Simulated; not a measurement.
# Ge2S4, PBEsol: a self-consistent calculation at fixed positions

Program: an electronic-structure code (development build), plane waves with its own PAW datasets. The cell is a known structure type with other elements put in, at an estimated volume. It was generated, and needn't be a real material.

## Input

Lengths are in Å, energies in eV and positions fractional. Keys for the starting density, mixing and convergence are left out.

```yaml
crystal:
  lattice:
    - [0.0, 5.306591, 0.0]
    - [5.306591, 0.0, 0.0]
    - [2.653296, 2.653296, -4.78762]
  atoms:
    - { symbol: Ge, position: [0.5, 0.5, 0.0] }
    - { symbol: S, position: [0.3882, 0.8944, 0.7436] }
    - { symbol: S, position: [0.1056, 0.1318, 0.2564] }
    - { symbol: S, position: [0.8682, 0.362, 0.7436] }
    - { symbol: S, position: [0.638, 0.6118, 0.2564] }
    - { symbol: Ge, position: [0.25, 0.75, 0.5] }
kpoints:
  mp_grid: { grid: [4, 4, 4], shift: [0.0, 0.0, 0.0] }
magnetization:
  spin_polarized: false
scf:
  occupations: { method: fermi_dirac, width: 0.0556 }
  lower_state_search: "off"
hamiltonian:
  pseudopotentials: { kind: paw }
  xc: pbesol
basis:
  ecutwfc: 420
```

## Result

- Free energy: -12048.3575 eV per cell, -2008.0596 eV per atom (its zero depends on the PAW datasets)
- Energy extrapolated to zero smearing: -12048.3575 eV per cell
- Valence electrons: 52
- k-points at the start of the run: 14
- Spin: not polarised

Electrons near each atom are the smooth valence density's integral over a sphere (radii in Å: Ge 1.40, S 1.32). The spheres may overlap, only waves up to 11 Å⁻¹ are summed, and the values aren't ionic charges.

| Atom | Electrons |
|---|---|
| Ge 1 | 13.28 |
| S 2 | 5.26 |
| S 3 | 5.26 |
| S 4 | 5.26 |
| S 5 | 5.26 |
| Ge 6 | 13.16 |

Long-wave Fourier components of the smooth valence density, as its integral over the cell times exp(-iG·r), in electrons:

| h k l | d, Å | Re | Im |
|---|---|---|---|
| 0 0 1 | 4.788 | -0.68 | 0.00 |
| 0 1 0 | 4.641 | -11.3 | 10.5 |
| 0 1 1 | 4.641 | -11.3 | -10.5 |
| 1 0 0 | 4.641 | -11.3 | -10.5 |
| 1 0 1 | 4.641 | -11.3 | 10.5 |
| 1 1 1 | 3.752 | -0.04 | 0.00 |
| 1 -1 0 | 3.752 | -0.04 | 0.00 |
| 1 1 2 | 2.953 | 19.1 | 10.1 |
| 1 1 0 | 2.953 | 19.1 | -10.1 |
| 1 -1 1 | 2.953 | 19.1 | -10.1 |
| 1 -1 -1 | 2.953 | 19.1 | 10.1 |
| 0 1 2 | 2.735 | -9.02 | 9.37 |
| 0 1 -1 | 2.735 | -9.02 | -9.37 |
| 1 0 2 | 2.735 | -9.02 | -9.37 |

This state isn't known to be the ground state.
